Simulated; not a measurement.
# Ni4Mn2Sn2, r2SCAN: a self-consistent calculation at fixed positions

Program: an electronic-structure code (development build), plane waves with its own PAW datasets. The cell is strained, with displaced atoms. It was generated, and needn't be a real material.

## Input

Lengths are in Å, energies in eV and positions fractional. Keys for the starting density, mixing and convergence are left out.

```yaml
crystal:
  lattice:
    - [-2.994588, 0.044605, 2.960378]
    - [3.089473, -0.092054, 3.055262]
    - [-0.136659, 6.165636, -0.047449]
  atoms:
    - { symbol: Ni, position: [0.034664, 0.504276, 0.238989] }
    - { symbol: Ni, position: [0.450425, 0.073212, 0.763147] }
    - { symbol: Ni, position: [0.006081, 0.522842, 0.795563] }
    - { symbol: Ni, position: [0.418266, 0.015167, 0.277505] }
    - { symbol: Mn, position: [0.004343, 0.040101, 0.989687] }
    - { symbol: Mn, position: [0.403446, 0.54762, 0.496323] }
    - { symbol: Sn, position: [0.896765, 0.041757, 0.514477] }
    - { symbol: Sn, position: [0.522275, 0.637491, 0.979554] }
kpoints:
  mp_grid: { grid: [4, 4, 3], shift: [0.5, 0.0, 0.5] }
magnetization:
  spin_polarized: false
scf:
  occupations: { method: gaussian, width: 0.0296 }
  lower_state_search: "off"
hamiltonian:
  pseudopotentials: { kind: paw }
  xc: r2scan
basis:
  ecutwfc: 500
```

## Result

- Free energy: -43262.0002 eV per cell, -5407.7500 eV per atom (its zero depends on the PAW datasets)
- Energy extrapolated to zero smearing: -43261.9961 eV per cell
- Valence electrons: 130
- k-points at the start of the run: 24
- Spin: not polarised

Electrons near each atom are the smooth valence density's integral over a sphere (radii in Å: Ni 1.38, Mn 1.40, Sn 1.40). The spheres may overlap, only waves up to 11 Å⁻¹ are summed, and the values aren't ionic charges.

| Atom | Electrons |
|---|---|
| Ni 1 | 17.76 |
| Ni 2 | 17.97 |
| Ni 3 | 17.97 |
| Ni 4 | 17.84 |
| Mn 5 | 14.62 |
| Mn 6 | 14.52 |
| Sn 7 | 12.41 |
| Sn 8 | 12.61 |

Long-wave Fourier components of the smooth valence density, as its integral over the cell times exp(-iG·r), in electrons:

| h k l | d, Å | Re | Im |
|---|---|---|---|
| 0 0 1 | 6.160 | 4.33 | 2.76 |
| 0 1 0 | 4.342 | 1.99 | 0.06 |
| 1 0 0 | 4.210 | 2.54 | -16.0 |
| 0 1 -1 | 3.622 | -2.64 | 3.17 |
| 1 0 1 | 3.510 | 4.41 | 1.32 |
| 0 1 1 | 3.481 | 3.58 | 3.88 |
| 1 0 -1 | 3.443 | 16.4 | 3.47 |
| 0 0 2 | 3.080 | -14.6 | 15.1 |
| 1 -1 0 | 3.039 | -20.4 | 6.34 |
| 1 1 0 | 3.006 | -20.9 | -1.28 |
| 1 -1 1 | 2.774 | 5.47 | -3.11 |
| 1 1 -1 | 2.717 | -0.89 | -13.5 |
| 1 1 1 | 2.687 | -11.7 | -11.9 |
| 1 -1 -1 | 2.679 | -3.32 | -9.20 |

This state isn't known to be the ground state.
